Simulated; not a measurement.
# Mn4Sb4Pd8, PBE: a self-consistent calculation at fixed positions

Program: an electronic-structure code (development build), plane waves with its own PAW datasets. The cell is strained, with displaced atoms. It was generated, and needn't be a real material.

## Input

Lengths are in Å, energies in eV and positions fractional. Keys for the starting density, mixing and convergence are left out.

```yaml
crystal:
  lattice:
    - [-3.444951, 3.164021, 6.462645]
    - [3.491052, -3.368444, 6.587908]
    - [3.344201, 3.142432, -0.039581]
  atoms:
    - { symbol: Mn, position: [0.003388, 0.01206, 0.989208] }
    - { symbol: Mn, position: [0.001434, 0.513012, 0.515067] }
    - { symbol: Mn, position: [0.50778, 0.003661, 0.512486] }
    - { symbol: Mn, position: [0.51169, 0.494007, 0.011075] }
    - { symbol: Sb, position: [0.262036, 0.253472, 0.009472] }
    - { symbol: Sb, position: [0.257214, 0.755241, 0.496174] }
    - { symbol: Sb, position: [0.761441, 0.243551, 0.50987] }
    - { symbol: Sb, position: [0.744815, 0.754569, 0.008617] }
    - { symbol: Pd, position: [0.139785, 0.118079, 0.479462] }
    - { symbol: Pd, position: [0.123441, 0.635651, 0.957802] }
    - { symbol: Pd, position: [0.608291, 0.140237, 0.004856] }
    - { symbol: Pd, position: [0.629994, 0.615172, 0.526616] }
    - { symbol: Pd, position: [0.390031, 0.369534, 0.502794] }
    - { symbol: Pd, position: [0.364116, 0.87906, 0.004857] }
    - { symbol: Pd, position: [0.883085, 0.378529, 0.03069] }
    - { symbol: Pd, position: [0.874618, 0.881709, 0.468064] }
kpoints:
  mp_grid: { grid: [3, 3, 4], shift: [0.0, 0.0, 0.5] }
magnetization:
  spin_polarized: false
scf:
  occupations: { method: fermi_dirac }
  lower_state_search: "off"
hamiltonian:
  pseudopotentials: { kind: paw }
  xc: pbe
basis:
  ecutwfc: 420
```

## Result

- Free energy: -97311.9512 eV per cell, -6081.9969 eV per atom (its zero depends on the PAW datasets)
- Energy extrapolated to zero smearing: -97311.2939 eV per cell
- Valence electrons: 264
- k-points at the start of the run: 18
- Spin: not polarised

Electrons near each atom are the smooth valence density's integral over a sphere (radii in Å: Mn 1.40, Sb 1.40, Pd 1.40). The spheres may overlap, only waves up to 11 Å⁻¹ are summed, and the values aren't ionic charges.

| Atom | Electrons |
|---|---|
| Mn 1 | 14.12 |
| Mn 2 | 14.11 |
| Mn 3 | 14.13 |
| Mn 4 | 14.13 |
| Sb 5 | 13.10 |
| Sb 6 | 13.08 |
| Sb 7 | 13.07 |
| Sb 8 | 13.04 |
| Pd 9 | 17.27 |
| Pd 10 | 17.25 |
| Pd 11 | 17.32 |
| Pd 12 | 17.26 |
| Pd 13 | 17.27 |
| Pd 14 | 17.28 |
| Pd 15 | 17.24 |
| Pd 16 | 17.27 |

Long-wave Fourier components of the smooth valence density, as the integral over the cell of the density times exp(-iG·r), in electrons:

| h k l | d, Å | Re | Im |
|---|---|---|---|
| 0 1 0 | 7.786 | 1.47 | -2.26 |
| 1 0 0 | 7.585 | -2.56 | -0.77 |
| 1 1 0 | 6.523 | 1.64 | 0.21 |
| 1 -1 0 | 4.754 | 0.06 | -9.58 |
| 0 0 1 | 4.580 | -0.16 | -0.70 |
| 1 0 -1 | 4.028 | -2.37 | -0.28 |
| 0 1 1 | 4.017 | -5.53 | -6.27 |
| 1 2 0 | 3.996 | 2.40 | -0.23 |
| 2 1 0 | 3.914 | -1.23 | -3.85 |
| 0 2 0 | 3.893 | 4.74 | -2.04 |
| 0 1 -1 | 3.881 | 3.45 | 3.43 |
| 1 0 1 | 3.821 | 2.43 | -3.56 |
| 2 0 0 | 3.792 | 7.02 | -0.11 |
| 1 1 -1 | 3.781 | 7.42 | -1.53 |

This state isn't known to be the ground state. Spin polarisation was switched off, and a magnetic state may lie much lower.
